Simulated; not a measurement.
# Mn2BrP, a composed functional: a self-consistent calculation at fixed positions

Program: an electronic-structure code (development build), plane waves with its own PAW datasets. The cell is a known structure type with other elements put in, at an estimated volume. It was generated, and needn't be a real material.

## Input

Lengths are in Å, energies in eV and positions fractional. Keys for the starting density, mixing and convergence are left out.

```yaml
crystal:
  lattice:
    - [1.905761, 3.300874, 0.0]
    - [-1.905761, 3.300874, 0.0]
    - [0.0, -2.200582, 6.345293]
  atoms:
    - { symbol: Mn, position: [0.23728, 0.23728, 0.71184] }
    - { symbol: Mn, position: [0.76272, 0.76272, 0.28816] }
    - { symbol: Br, position: [0.0, 0.0, 0.0] }
    - { symbol: P, position: [0.5, 0.5, 0.5] }
kpoints:
  mp_grid: { grid: [3, 3, 2], shift: [0, 0, 0] }
magnetization:
  spin_polarized: false
scf:
  occupations: { method: fermi_dirac }
hamiltonian:
  pseudopotentials: { kind: paw }
  xc:
    exchange: pbe
    correlation: pbe
    exx: [{ coeff: 0.345, omega: 0.852 }, { coeff: 0.097 }]
basis:
  ecutwfc: 420
```

## Result

The hybrid ran on the mesh above. Its free energy and density were then corrected to a 6×6×3 mesh, by adding the change that a PBE run showed between the two meshes.

- Free energy: -11331.3803 eV per cell, -2832.8451 eV per atom (its zero depends on the PAW datasets)
- Valence electrons: 42
- k-points at the start of the run: 8
- Spin: not polarised

Electrons near each atom are the smooth valence density's integral over a sphere (radii in Å: Mn 1.40, Br 1.40, P 1.39). The spheres may overlap, only waves up to 11 Å⁻¹ are summed, and the values aren't ionic charges.

| Atom | Electrons |
|---|---|
| Mn 1 | 14.01 |
| Mn 2 | 14.01 |
| Br 3 | 6.12 |
| P 4 | 4.50 |

Long-wave Fourier components of the smooth valence density, as its integral over the cell times exp(-iG·r), in electrons:

| h k l | d, Å | Re | Im |
|---|---|---|---|
| 0 0 1 | 6.345 | -4.89 | 0.00 |
| 1 0 0 | 3.252 | 2.87 | 0.00 |
| 1 1 -1 | 3.252 | 2.88 | 0.00 |
| 0 1 0 | 3.252 | 2.87 | 0.00 |
| 0 0 2 | 3.173 | -13.8 | 0.00 |
| 1 0 -1 | 3.119 | -16.0 | 0.00 |
| 0 1 -1 | 3.119 | -16.0 | 0.00 |
| 1 1 0 | 3.119 | -15.9 | 0.00 |
| 1 0 1 | 2.712 | 22.0 | 0.00 |
| 0 1 1 | 2.712 | 22.0 | 0.00 |
| 1 1 -2 | 2.712 | 22.0 | 0.00 |
| 1 0 -2 | 2.494 | 8.06 | 0.00 |
| 0 1 -2 | 2.494 | 8.06 | 0.00 |
| 1 1 1 | 2.494 | 8.07 | 0.00 |

A later search on this cell and these settings reached a state 81 meV per atom lower, so the state above isn't the ground state.
